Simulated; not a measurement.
# Sr4Mg8, PBE: a self-consistent calculation at fixed positions

Program: an electronic-structure code (development build), plane waves with its own PAW datasets. The cell is a known structure type with other elements put in, then strained and with its atoms displaced. It was generated, and needn't be a real material.

## Input

Lengths are in Å, energies in eV and positions fractional. Keys for the starting density, mixing and convergence are left out.

```yaml
crystal:
  lattice:
    - [6.643144, 0.085384, 0.118551]
    - [-3.247627, 5.673814, -0.035983]
    - [0.188396, 0.042742, 10.625776]
  atoms:
    - { symbol: Sr, position: [0.678096, 0.344771, 0.062035] }
    - { symbol: Sr, position: [0.329137, 0.664244, 0.562596] }
    - { symbol: Sr, position: [0.680687, 0.341952, 0.450102] }
    - { symbol: Sr, position: [0.346768, 0.680567, 0.937991] }
    - { symbol: Mg, position: [0.16649, 0.326724, 0.249247] }
    - { symbol: Mg, position: [0.837604, 0.153562, 0.744715] }
    - { symbol: Mg, position: [0.670075, 0.841215, 0.254574] }
    - { symbol: Mg, position: [0.840565, 0.673455, 0.748825] }
    - { symbol: Mg, position: [0.166508, 0.822891, 0.247548] }
    - { symbol: Mg, position: [0.322426, 0.163747, 0.75293] }
    - { symbol: Mg, position: [0.984734, 0.984545, 0.996475] }
    - { symbol: Mg, position: [0.014333, 0.014261, 0.505581] }
kpoints:
  mp_grid: { grid: [3, 3, 2], shift: [0.0, 0.5, 0.5] }
magnetization:
  spin_polarized: false
scf:
  occupations: { method: gaussian, width: 0.2849 }
  lower_state_search: "off"
hamiltonian:
  pseudopotentials: { kind: paw }
  xc: pbe
basis:
  ecutwfc: 420
```

## Result

- Free energy: -29568.5258 eV per cell, -2464.0438 eV per atom (its zero depends on the PAW datasets)
- Energy extrapolated to zero smearing: -29568.3422 eV per cell
- Valence electrons: 120
- k-points at the start of the run: 9
- Spin: not polarised

Electrons near each atom are the smooth valence density's integral over a sphere (radii in Å: Sr 1.40, Mg 1.40). The spheres may overlap, only waves up to 11 Å⁻¹ are summed, and the values aren't ionic charges.

| Atom | Electrons |
|---|---|
| Sr 1 | 7.98 |
| Sr 2 | 7.99 |
| Sr 3 | 7.98 |
| Sr 4 | 7.98 |
| Mg 5 | 8.77 |
| Mg 6 | 8.80 |
| Mg 7 | 8.78 |
| Mg 8 | 8.80 |
| Mg 9 | 8.78 |
| Mg 10 | 8.80 |
| Mg 11 | 8.80 |
| Mg 12 | 8.81 |

Long-wave Fourier components of the smooth valence density, as its integral over the cell times exp(-iG·r), in electrons:

| h k l | d, Å | Re | Im |
|---|---|---|---|
| 0 0 1 | 10.620 | -0.53 | 1.25 |
| 1 0 0 | 5.805 | 13.2 | 0.37 |
| 0 1 0 | 5.715 | 12.1 | 1.36 |
| 1 -1 0 | 5.678 | 11.8 | 0.96 |
| 0 0 2 | 5.310 | -13.1 | -1.37 |
| 1 0 1 | 5.170 | -5.74 | 1.58 |
| 1 -1 1 | 5.063 | 5.87 | 1.28 |
| 0 1 1 | 5.048 | 5.65 | 3.62 |
| 1 0 -1 | 5.021 | 4.38 | 0.33 |
| 0 1 -1 | 5.017 | -4.75 | 0.54 |
| 1 -1 -1 | 4.953 | -5.21 | -2.38 |
| 1 0 2 | 3.988 | -1.25 | 0.46 |
| 1 -1 2 | 3.931 | -2.32 | -0.55 |
| 0 1 2 | 3.905 | -3.33 | 0.21 |

This state isn't known to be the ground state.
